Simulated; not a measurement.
# NiGa17N18, r2SCAN: a self-consistent calculation at fixed positions

Program: an electronic-structure code (development build), plane waves with its own PAW datasets. The cell is a crystal's, with a point defect. It was generated, and needn't be a real material.

## Input

Lengths are in Å, energies in eV and positions fractional. Keys for the starting density, mixing and convergence are left out.

```yaml
crystal:
  lattice:
    - [9.49445113, 0.0, 0.0]
    - [-4.74722556, 8.22243587, 0.0]
    - [0.0, 0.0, 5.11117952]
  atoms:
    - { symbol: Ni, position: [0.111111111, 0.888888889, 0.0], spin: 3.0 }
    - { symbol: Ga, position: [0.111111111, 0.222222222, 0.0] }
    - { symbol: Ga, position: [0.111111111, 0.555555556, 0.0] }
    - { symbol: Ga, position: [0.444444444, 0.888888889, 0.0] }
    - { symbol: Ga, position: [0.444444444, 0.222222222, 0.0] }
    - { symbol: Ga, position: [0.444444444, 0.555555556, 0.0] }
    - { symbol: Ga, position: [0.777777778, 0.888888889, 0.0] }
    - { symbol: Ga, position: [0.777777778, 0.222222222, 0.0] }
    - { symbol: Ga, position: [0.777777778, 0.555555556, 0.0] }
    - { symbol: Ga, position: [0.222222222, 0.777777778, 0.5] }
    - { symbol: Ga, position: [0.222222222, 0.111111111, 0.5] }
    - { symbol: Ga, position: [0.222222222, 0.444444444, 0.5] }
    - { symbol: Ga, position: [0.555555556, 0.777777778, 0.5] }
    - { symbol: Ga, position: [0.555555556, 0.111111111, 0.5] }
    - { symbol: Ga, position: [0.555555556, 0.444444444, 0.5] }
    - { symbol: Ga, position: [0.888888889, 0.777777778, 0.5] }
    - { symbol: Ga, position: [0.888888889, 0.111111111, 0.5] }
    - { symbol: Ga, position: [0.888888889, 0.444444444, 0.5] }
    - { symbol: "N", position: [0.111111111, 0.888888889, 0.395918158] }
    - { symbol: "N", position: [0.111111111, 0.222222222, 0.379] }
    - { symbol: "N", position: [0.111111111, 0.555555556, 0.379] }
    - { symbol: "N", position: [0.444444444, 0.888888889, 0.379] }
    - { symbol: "N", position: [0.444444444, 0.222222222, 0.379] }
    - { symbol: "N", position: [0.444444444, 0.555555556, 0.379] }
    - { symbol: "N", position: [0.777777778, 0.888888889, 0.379] }
    - { symbol: "N", position: [0.777777778, 0.222222222, 0.379] }
    - { symbol: "N", position: [0.777777778, 0.555555556, 0.379] }
    - { symbol: "N", position: [0.227202938, 0.772797062, 0.873576] }
    - { symbol: "N", position: [0.227202938, 0.121072543, 0.873576] }
    - { symbol: "N", position: [0.222222222, 0.444444444, 0.879] }
    - { symbol: "N", position: [0.555555556, 0.777777778, 0.879] }
    - { symbol: "N", position: [0.555555556, 0.111111111, 0.879] }
    - { symbol: "N", position: [0.555555556, 0.444444444, 0.879] }
    - { symbol: "N", position: [0.878927457, 0.772797062, 0.873576] }
    - { symbol: "N", position: [0.888888889, 0.111111111, 0.879] }
    - { symbol: "N", position: [0.888888889, 0.444444444, 0.879] }
kpoints:
  mp_grid: { grid: [3, 3, 4], shift: [0.0, 0.0, 0.0] }
magnetization:
  spin_polarized: true
scf:
  occupations: { method: fermi_dirac, width: 0.052 }
hamiltonian:
  pseudopotentials: { kind: paw }
  xc: r2scan
basis:
  ecutwfc: 500
```

## Result

- Free energy: -77226.6114 eV per cell, -2145.1836 eV per atom (its zero depends on the PAW datasets)
- Energy extrapolated to zero smearing: -77226.6113 eV per cell
- Valence electrons: 329
- k-points at the start of the run: 10
- Spin: collinear

Electrons near each atom are the smooth valence density's integral over a sphere (radii in Å: Ni 1.38, Ga 1.40, N 1.02). The spheres may overlap, only waves up to 11 Å⁻¹ are summed, and the values aren't ionic charges. The spin moments are the program's own, from other spheres that don't overlap.

| Atom | Electrons | Spin moment, μB |
|---|---|---|
| Ni 1 | 17.78 | 1.71 |
| Ga 2 | 13.13 | 0.00 |
| Ga 3 | 13.13 | 0.00 |
| Ga 4 | 13.13 | 0.00 |
| Ga 5 | 13.13 | 0.00 |
| Ga 6 | 13.09 | 0.00 |
| Ga 7 | 13.13 | 0.00 |
| Ga 8 | 13.09 | 0.00 |
| Ga 9 | 13.13 | 0.00 |
| Ga 10 | 13.17 | 0.00 |
| Ga 11 | 13.17 | 0.00 |
| Ga 12 | 13.09 | 0.00 |
| Ga 13 | 13.09 | 0.00 |
| Ga 14 | 13.09 | 0.00 |
| Ga 15 | 13.09 | 0.00 |
| Ga 16 | 13.17 | 0.00 |
| Ga 17 | 13.09 | 0.00 |
| Ga 18 | 13.09 | 0.00 |
| N 19 | 5.05 | 0.19 |
| N 20 | 5.08 | 0.01 |
| N 21 | 5.08 | 0.01 |
| N 22 | 5.08 | 0.01 |
| N 23 | 5.08 | 0.01 |
| N 24 | 5.08 | 0.00 |
| N 25 | 5.08 | 0.01 |
| N 26 | 5.08 | 0.00 |
| N 27 | 5.08 | 0.01 |
| N 28 | 5.05 | 0.20 |
| N 29 | 5.05 | 0.20 |
| N 30 | 5.08 | 0.03 |
| N 31 | 5.08 | 0.03 |
| N 32 | 5.08 | 0.00 |
| N 33 | 5.08 | 0.03 |
| N 34 | 5.05 | 0.20 |
| N 35 | 5.08 | 0.00 |
| N 36 | 5.08 | 0.00 |

Long-wave Fourier components of the smooth valence density, as its integral over the cell times exp(-iG·r), in electrons:

| h k l | d, Å | Re | Im |
|---|---|---|---|
| 0 1 0 | 8.222 | 3.29 | 3.01 |
| 1 0 0 | 8.222 | 3.29 | -3.01 |
| 1 -1 0 | 8.222 | 0.96 | -4.36 |
| 0 0 1 | 5.111 | 4.22 | 0.67 |
| 1 1 0 | 4.747 | 4.12 | 0.00 |
| 1 -2 0 | 4.747 | -2.06 | -3.57 |
| 2 -1 0 | 4.747 | -2.06 | -3.57 |
| 0 1 1 | 4.341 | 2.77 | 2.69 |
| 0 1 -1 | 4.341 | 3.26 | 2.57 |
| 1 0 1 | 4.341 | 3.26 | -2.57 |
| 1 0 -1 | 4.341 | 2.77 | -2.69 |
| 1 -1 1 | 4.341 | 0.95 | -3.74 |
| 1 -1 -1 | 4.341 | 0.60 | -4.11 |
| 0 2 0 | 4.111 | 0.16 | 4.11 |

This state isn't known to be the ground state.
